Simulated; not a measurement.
# K2H8B2, PBE: a self-consistent calculation at fixed positions

Program: an electronic-structure code (development build), plane waves with its own PAW datasets. The cell is strained, with displaced atoms. It was generated, and needn't be a real material.

## Input

Lengths are in Å, energies in eV and positions fractional. Keys for the starting density, mixing and convergence are left out.

```yaml
crystal:
  lattice:
    - [4.620583, -0.037148, -0.05986]
    - [-0.037148, 4.787953, 0.085032]
    - [-0.083978, 0.119293, 6.490129]
  atoms:
    - { symbol: K, position: [0.789714, 0.218217, 0.249801] }
    - { symbol: K, position: [0.246386, 0.723944, 0.765427] }
    - { symbol: H, position: [0.266144, 0.504704, 0.121407] }
    - { symbol: H, position: [0.001102, 0.232294, 0.632987] }
    - { symbol: H, position: [0.271767, 0.932192, 0.149535] }
    - { symbol: H, position: [0.520572, 0.224466, 0.609359] }
    - { symbol: H, position: [0.752175, 0.450333, 0.873132] }
    - { symbol: H, position: [0.44112, 0.755502, 0.329793] }
    - { symbol: H, position: [0.76468, 0.076302, 0.837875] }
    - { symbol: H, position: [0.054654, 0.754456, 0.364416] }
    - { symbol: B, position: [0.745239, 0.233186, 0.761003] }
    - { symbol: B, position: [0.233847, 0.748126, 0.228741] }
kpoints:
  mp_grid: { grid: [4, 4, 3], shift: [0.5, 0.0, 0.0] }
magnetization:
  spin_polarized: false
scf:
  occupations: { method: fermi_dirac }
  lower_state_search: "off"
hamiltonian:
  pseudopotentials: { kind: paw }
  xc: pbe
basis:
  ecutwfc: 420
```

## Result

- Free energy: -3515.2026 eV per cell, -292.9336 eV per atom (its zero depends on the PAW datasets)
- Energy extrapolated to zero smearing: -3515.2026 eV per cell
- Valence electrons: 32
- k-points at the start of the run: 24
- Spin: not polarised

Electrons near each atom are the smooth valence density's integral over a sphere (radii in Å: K 1.40, H 0.66, B 1.15). The spheres may overlap, only waves up to 11 Å⁻¹ are summed, and the values aren't ionic charges.

| Atom | Electrons |
|---|---|
| K 1 | 7.83 |
| K 2 | 7.83 |
| H 3 | 0.69 |
| H 4 | 0.66 |
| H 5 | 0.95 |
| H 6 | 0.67 |
| H 7 | 0.74 |
| H 8 | 0.83 |
| H 9 | 1.09 |
| H 10 | 0.77 |
| B 11 | 3.50 |
| B 12 | 3.74 |

Long-wave Fourier components of the smooth valence density, as its integral over the cell times exp(-iG·r), in electrons:

| h k l | d, Å | Re | Im |
|---|---|---|---|
| 0 0 1 | 6.485 | 1.20 | -0.21 |
| 0 1 0 | 4.785 | 0.59 | -0.20 |
| 1 0 0 | 4.619 | 1.90 | -0.73 |
| 0 1 1 | 3.918 | -5.34 | -1.04 |
| 1 0 -1 | 3.808 | -5.08 | 0.66 |
| 0 1 -1 | 3.786 | 4.13 | 2.59 |
| 1 0 1 | 3.718 | 4.88 | -1.71 |
| 1 -1 0 | 3.349 | -15.5 | 3.32 |
| 1 1 0 | 3.299 | 15.8 | 1.05 |
| 0 0 2 | 3.243 | -14.9 | 0.69 |
| 1 -1 -1 | 3.030 | -2.03 | 0.46 |
| 1 1 1 | 2.948 | -0.36 | -0.34 |
| 1 1 -1 | 2.932 | 2.36 | 0.16 |
| 1 -1 1 | 2.924 | 0.19 | 0.06 |

This state isn't known to be the ground state.
